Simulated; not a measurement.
# F6CdPt, PBEsol with spin-orbit coupling: a self-consistent calculation at fixed positions

Program: an electronic-structure code (development build), plane waves with its own PAW datasets. The cell is strained, with displaced atoms. It was generated, and needn't be a real material.

## Input

Lengths are in Å, energies in eV and positions fractional. Keys for the starting density, mixing and convergence are left out.

```yaml
crystal:
  lattice:
    - [5.128381, -0.088694, 0.011526]
    - [-2.641002, 4.420964, -0.027287]
    - [-2.578817, 1.479549, 4.829962]
  atoms:
    - { symbol: F, position: [0.221401, 0.072628, 0.764235] }
    - { symbol: F, position: [0.910498, 0.357505, 0.794038] }
    - { symbol: F, position: [0.604029, 0.771021, 0.735327] }
    - { symbol: F, position: [0.771724, 0.868057, 0.216444] }
    - { symbol: F, position: [0.080222, 0.643089, 0.203502] }
    - { symbol: F, position: [0.376764, 0.239785, 0.21618] }
    - { symbol: Cd, position: [0.487989, 0.54252, 0.492357] }
    - { symbol: Pt, position: [0.003178, 0.013048, 0.98756] }
kpoints:
  mp_grid: { grid: [4, 4, 4], shift: [0.5, 0.5, 0.5] }
magnetization:
  noncollinear: true
  spin_orbit: true
scf:
  occupations: { method: fermi_dirac }
hamiltonian:
  pseudopotentials: { kind: paw_fr }
  xc: pbesol
basis:
  ecutwfc: 420
```

## Result

- Free energy: -25402.4250 eV per cell, -3175.3031 eV per atom (its zero depends on the PAW datasets)
- Energy extrapolated to zero smearing: -25402.4250 eV per cell
- Valence electrons: 80
- k-points at the start of the run: 32
- Spin: spinor wavefunctions, with every site's spin moment under 0.01 μB

Electrons near each atom are the smooth valence density's integral over a sphere (radii in Å: F 0.96, Cd 1.40, Pt 1.40). The spheres may overlap, only waves up to 11 Å⁻¹ are summed, and the values aren't ionic charges.

| Atom | Electrons |
|---|---|
| F 1 | 6.74 |
| F 2 | 6.81 |
| F 3 | 6.77 |
| F 4 | 6.84 |
| F 5 | 6.77 |
| F 6 | 6.74 |
| Cd 7 | 18.88 |
| Pt 8 | 18.41 |

Long-wave Fourier components of the smooth valence density, as the integral over the cell of the density times exp(-iG·r), in electrons:

| h k l | d, Å | Re | Im |
|---|---|---|---|
| 0 0 1 | 4.843 | 3.82 | 0.59 |
| 1 -1 -1 | 4.281 | 2.61 | -3.83 |
| 0 1 0 | 4.200 | 1.16 | 4.91 |
| 1 0 0 | 4.172 | 0.74 | -1.68 |
| 1 -1 0 | 3.835 | 31.1 | 4.79 |
| 1 0 -1 | 3.739 | 32.0 | -0.84 |
| 0 1 1 | 3.732 | 30.5 | -2.60 |
| 1 -1 -2 | 2.812 | 18.8 | 6.04 |
| 0 1 -1 | 2.808 | 17.6 | -8.04 |
| 1 0 1 | 2.788 | 23.2 | 1.36 |
| 1 -2 -1 | 2.574 | 6.90 | 6.80 |
| 2 -1 -1 | 2.563 | 4.35 | 5.59 |
| 1 1 0 | 2.498 | 7.50 | -4.28 |
| 1 -1 1 | 2.449 | -7.65 | -6.02 |

This state isn't known to be the ground state.
